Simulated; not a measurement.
# Mn4O8H4, r2SCAN: a self-consistent calculation at fixed positions

Program: an electronic-structure code (development build), plane waves with its own PAW datasets. The cell is a slab in vacuum. It was generated, and needn't be a real material.

## Input

Lengths are in Å, energies in eV and positions fractional. Keys for the starting density, mixing and convergence are left out.

```yaml
crystal:
  lattice:
    - [5.175238, 0.0, 0.0]
    - [-0.089336, 10.31845, 0.0]
    - [0.0, 0.0, 19.22702831]
  atoms:
    - { symbol: Mn, position: [0.897687, 0.133263, 0.46303314] }
    - { symbol: Mn, position: [0.393326, 0.353815, 0.463646] }
    - { symbol: Mn, position: [0.294164, 0.640262, 0.53671508] }
    - { symbol: Mn, position: [0.804345, 0.86568, 0.53450022] }
    - { symbol: O, position: [0.140367, 0.823998, 0.50568] }
    - { symbol: O, position: [0.612301, 0.700579, 0.50466042] }
    - { symbol: O, position: [0.078008, 0.320067, 0.49195158] }
    - { symbol: O, position: [0.539005, 0.186932, 0.48920893] }
    - { symbol: O, position: [0.768767, 0.925672, 0.44442745] }
    - { symbol: O, position: [0.280977, 0.574964, 0.442086] }
    - { symbol: O, position: [0.385168, 0.444498, 0.55323457] }
    - { symbol: O, position: [0.900924, 0.087061, 0.557914] }
    - { symbol: H, position: [0.313925, 0.898787, 0.54206409] }
    - { symbol: H, position: [0.862209, 0.623673, 0.54678919] }
    - { symbol: H, position: [0.860773, 0.398822, 0.45258412] }
    - { symbol: H, position: [0.33082, 0.110862, 0.45749667] }
kpoints:
  mp_grid: { grid: [4, 2, 1], shift: [0.0, 0.5, 0.0] }
magnetization:
  spin_polarized: false
scf:
  occupations: { method: cold, width: 0.2405 }
  lower_state_search: "off"
hamiltonian:
  pseudopotentials: { kind: paw }
  xc: r2scan
efield:
  axis: 3
  dipole_correction: true
basis:
  ecutwfc: 500
```

## Result

- Free energy: -20199.7539 eV per cell, -1262.4846 eV per atom (its zero depends on the PAW datasets)
- Energy extrapolated to zero smearing: -20199.7127 eV per cell
- Valence electrons: 112
- k-points at the start of the run: 4
- Spin: not polarised

Electrons near each atom are the smooth valence density's integral over a sphere (radii in Å: Mn 1.40, O 0.95, H 0.66). The spheres may overlap, only waves up to 11 Å⁻¹ are summed, and the values aren't ionic charges.

| Atom | Electrons |
|---|---|
| Mn 1 | 14.35 |
| Mn 2 | 14.88 |
| Mn 3 | 14.57 |
| Mn 4 | 14.68 |
| O 5 | 5.53 |
| O 6 | 5.49 |
| O 7 | 5.53 |
| O 8 | 5.52 |
| O 9 | 5.44 |
| O 10 | 5.38 |
| O 11 | 5.43 |
| O 12 | 5.41 |
| H 13 | 0.51 |
| H 14 | 0.47 |
| H 15 | 0.46 |
| H 16 | 0.49 |

Long-wave Fourier components of the smooth valence density, as its integral over the cell times exp(-iG·r), in electrons:

| h k l | d, Å | Re | Im |
|---|---|---|---|
| 0 0 1 | 19.227 | -108 | -0.61 |
| 0 1 0 | 10.319 | 1.34 | 0.15 |
| 0 0 2 | 9.614 | 95.6 | 1.12 |
| 0 1 1 | 9.092 | -8.66 | -0.39 |
| 0 1 -1 | 9.092 | 5.98 | 0.03 |
| 0 1 2 | 7.034 | 15.5 | 0.71 |
| 0 1 -2 | 7.034 | -12.9 | -0.19 |
| 0 0 3 | 6.409 | -77.8 | -1.47 |
| 0 1 3 | 5.444 | -21.5 | -1.09 |
| 0 1 -3 | 5.444 | 18.9 | 0.35 |
| 1 0 0 | 5.175 | 0.19 | -2.95 |
| 0 2 0 | 5.159 | -9.68 | -0.30 |
| 1 0 1 | 4.997 | 0.04 | 3.48 |
| 1 0 -1 | 4.997 | -0.26 | 2.25 |

This state isn't known to be the ground state.
